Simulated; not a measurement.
# BiCsS2, PBE: a self-consistent calculation at fixed positions

Program: an electronic-structure code (development build), plane waves with its own PAW datasets. The cell is a known structure type with other elements put in, at an estimated volume. It was generated, and needn't be a real material.

## Input

Lengths are in Å, energies in eV and positions fractional. Keys for the starting density, mixing and convergence are left out.

```yaml
crystal:
  lattice:
    - [2.113112, 3.660012, 0.0]
    - [-2.113112, 3.660012, 0.0]
    - [0.0, -2.440008, 7.537221]
  atoms:
    - { symbol: Bi, position: [0.0, 0.0, 0.0] }
    - { symbol: Cs, position: [0.5, 0.5, 0.5] }
    - { symbol: S, position: [0.73773, 0.73773, 0.21319] }
    - { symbol: S, position: [0.26227, 0.26227, 0.78681] }
kpoints:
  mp_grid: { grid: [5, 5, 3], shift: [0.5, 0.5, 0.0] }
magnetization:
  spin_polarized: false
scf:
  occupations: { method: fermi_dirac }
  lower_state_search: "off"
hamiltonian:
  pseudopotentials: { kind: paw }
  xc: pbe
basis:
  ecutwfc: 420
```

## Result

- Free energy: -19874.2738 eV per cell, -4968.5684 eV per atom (its zero depends on the PAW datasets)
- Energy extrapolated to zero smearing: -19874.2737 eV per cell
- Valence electrons: 36
- k-points at the start of the run: 24
- Spin: not polarised

Electrons near each atom are the smooth valence density's integral over a sphere (radii in Å: Bi 1.40, Cs 1.40, S 1.32). The spheres may overlap, only waves up to 11 Å⁻¹ are summed, and the values aren't ionic charges.

| Atom | Electrons |
|---|---|
| Bi 1 | 12.55 |
| Cs 2 | 6.74 |
| S 3 | 5.25 |
| S 4 | 5.25 |

Long-wave Fourier components of the smooth valence density, as the integral over the cell of the density times exp(-iG·r), in electrons:

| h k l | d, Å | Re | Im |
|---|---|---|---|
| 0 0 1 | 7.537 | 8.31 | 0.00 |
| 0 0 2 | 3.769 | 7.35 | 0.00 |
| 1 0 0 | 3.613 | 4.59 | 0.00 |
| 0 1 0 | 3.613 | 4.59 | 0.00 |
| 1 1 -1 | 3.613 | 4.59 | 0.00 |
| 1 0 -1 | 3.482 | 6.31 | 0.00 |
| 0 1 -1 | 3.482 | 6.31 | 0.00 |
| 1 1 0 | 3.482 | 6.31 | 0.00 |
| 0 1 1 | 3.072 | 16.5 | 0.00 |
| 1 0 1 | 3.072 | 16.5 | 0.00 |
| 1 1 -2 | 3.072 | 16.5 | 0.00 |
| 0 1 -2 | 2.845 | 2.96 | 0.00 |
| 1 0 -2 | 2.845 | 2.96 | 0.00 |
| 1 1 1 | 2.845 | 2.96 | 0.00 |

This state isn't known to be the ground state.
